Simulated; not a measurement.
# Y2Pt4, r2SCAN: a self-consistent calculation at fixed positions

Program: an electronic-structure code (development build), plane waves with its own PAW datasets. The cell is a slab in vacuum. It was generated, and needn't be a real material.

## Input

Lengths are in Å, energies in eV and positions fractional. Keys for the starting density, mixing and convergence are left out.

```yaml
crystal:
  lattice:
    - [5.355532, 0.0, 0.0]
    - [2.759922, 4.811363, 0.0]
    - [0.0, 0.0, 19.82834052]
  atoms:
    - { symbol: "Y", position: [0.056534, 0.06419, 0.42867934] }
    - { symbol: "Y", position: [0.368601, 0.408314, 0.48025892] }
    - { symbol: Pt, position: [0.865898, 0.901791, 0.57132066] }
    - { symbol: Pt, position: [0.88826, 0.413891, 0.56801083] }
    - { symbol: Pt, position: [0.359031, 0.896935, 0.56736102] }
    - { symbol: Pt, position: [0.714102, 0.74422, 0.45938212] }
kpoints:
  mp_grid: { grid: [4, 4, 1], shift: [0.5, 0.5, 0.0] }
magnetization:
  spin_polarized: false
scf:
  occupations: { method: fermi_dirac }
  lower_state_search: "off"
hamiltonian:
  pseudopotentials: { kind: paw }
  xc: r2scan
efield:
  axis: 3
  dipole_correction: true
basis:
  ecutwfc: 500
```

## Result

- Free energy: -57867.1277 eV per cell, -9644.5213 eV per atom (its zero depends on the PAW datasets)
- Energy extrapolated to zero smearing: -57867.0631 eV per cell
- Valence electrons: 94
- k-points at the start of the run: 8
- Spin: not polarised

Electrons near each atom are the smooth valence density's integral over a sphere (radii in Å: Y 1.40, Pt 1.40). The spheres may overlap, only waves up to 11 Å⁻¹ are summed, and the values aren't ionic charges.

| Atom | Electrons |
|---|---|
| Y 1 | 8.72 |
| Y 2 | 8.72 |
| Pt 3 | 16.95 |
| Pt 4 | 16.93 |
| Pt 5 | 16.96 |
| Pt 6 | 16.95 |

Long-wave Fourier components of the smooth valence density, as its integral over the cell times exp(-iG·r), in electrons:

| h k l | d, Å | Re | Im |
|---|---|---|---|
| 0 0 1 | 19.828 | -86.0 | 12.0 |
| 0 0 2 | 9.914 | 64.3 | -20.5 |
| 0 0 3 | 6.609 | -35.2 | 23.2 |
| 0 0 4 | 4.957 | 6.05 | -19.7 |
| 0 1 0 | 4.811 | 11.0 | 17.4 |
| 1 1 0 | 4.713 | -11.1 | -15.3 |
| 0 1 1 | 4.676 | -11.4 | -13.4 |
| 0 1 -1 | 4.676 | -7.22 | -18.8 |
| 1 0 0 | 4.646 | 10.1 | 15.0 |
| 1 1 1 | 4.586 | 13.8 | 13.3 |
| 1 1 -1 | 4.586 | 7.58 | 13.7 |
| 1 0 1 | 4.523 | -10.4 | -10.3 |
| 1 0 -1 | 4.523 | -6.39 | -17.2 |
| 0 1 2 | 4.329 | 7.85 | 7.68 |

This state isn't known to be the ground state.
